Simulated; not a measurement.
# PtIn2, r2SCAN: a self-consistent calculation at fixed positions

Program: an electronic-structure code (development build), plane waves with its own PAW datasets. The cell is strained, with displaced atoms. It was generated, and needn't be a real material.

## Input

Lengths are in Å, energies in eV and positions fractional. Keys for the starting density, mixing and convergence are left out.

```yaml
crystal:
  lattice:
    - [0.024798, 3.297887, 3.276844]
    - [3.302154, 0.073978, 3.227665]
    - [3.367474, 3.314028, 0.008658]
  atoms:
    - { symbol: Pt, position: [0.042383, 0.015161, 0.995188] }
    - { symbol: In, position: [0.266571, 0.275027, 0.219778] }
    - { symbol: In, position: [0.765475, 0.771594, 0.708011] }
kpoints:
  mp_grid: { grid: [5, 5, 5], shift: [0.0, 0.0, 0.5] }
magnetization:
  spin_polarized: false
scf:
  occupations: { method: gaussian, width: 0.0801 }
  lower_state_search: "off"
hamiltonian:
  pseudopotentials: { kind: paw }
  xc: r2scan
basis:
  ecutwfc: 500
```

## Result

- Free energy: -23762.0200 eV per cell, -7920.6733 eV per atom (its zero depends on the PAW datasets)
- Energy extrapolated to zero smearing: -23762.0161 eV per cell
- Valence electrons: 44
- k-points at the start of the run: 63
- Spin: not polarised

Electrons near each atom are the smooth valence density's integral over a sphere (radii in Å: Pt 1.40, In 1.40). The spheres may overlap, only waves up to 11 Å⁻¹ are summed, and the values aren't ionic charges.

| Atom | Electrons |
|---|---|
| Pt 1 | 17.05 |
| In 2 | 11.43 |
| In 3 | 11.43 |

Long-wave Fourier components of the smooth valence density, as the integral over the cell of the density times exp(-iG·r), in electrons:

| h k l | d, Å | Re | Im |
|---|---|---|---|
| 1 1 1 | 3.828 | 13.3 | -4.33 |
| 0 0 1 | 3.813 | 12.5 | 0.22 |
| 1 0 0 | 3.790 | 12.5 | -3.45 |
| 0 1 0 | 3.714 | 12.6 | -1.19 |
| 0 1 1 | 3.321 | -4.42 | -2.09 |
| 1 0 1 | 3.268 | -4.61 | -4.80 |
| 1 1 0 | 3.247 | -4.67 | -0.20 |
| 1 1 2 | 2.362 | 19.4 | -0.02 |
| 1 0 -1 | 2.337 | 18.8 | -6.12 |
| 2 1 1 | 2.324 | 18.1 | -5.91 |
| 1 2 1 | 2.307 | 18.5 | -5.19 |
| 1 -1 0 | 2.298 | 19.2 | -0.82 |
| 0 1 -1 | 2.283 | 18.3 | -5.11 |
| 0 1 2 | 2.015 | 7.17 | 0.02 |

This state isn't known to be the ground state.
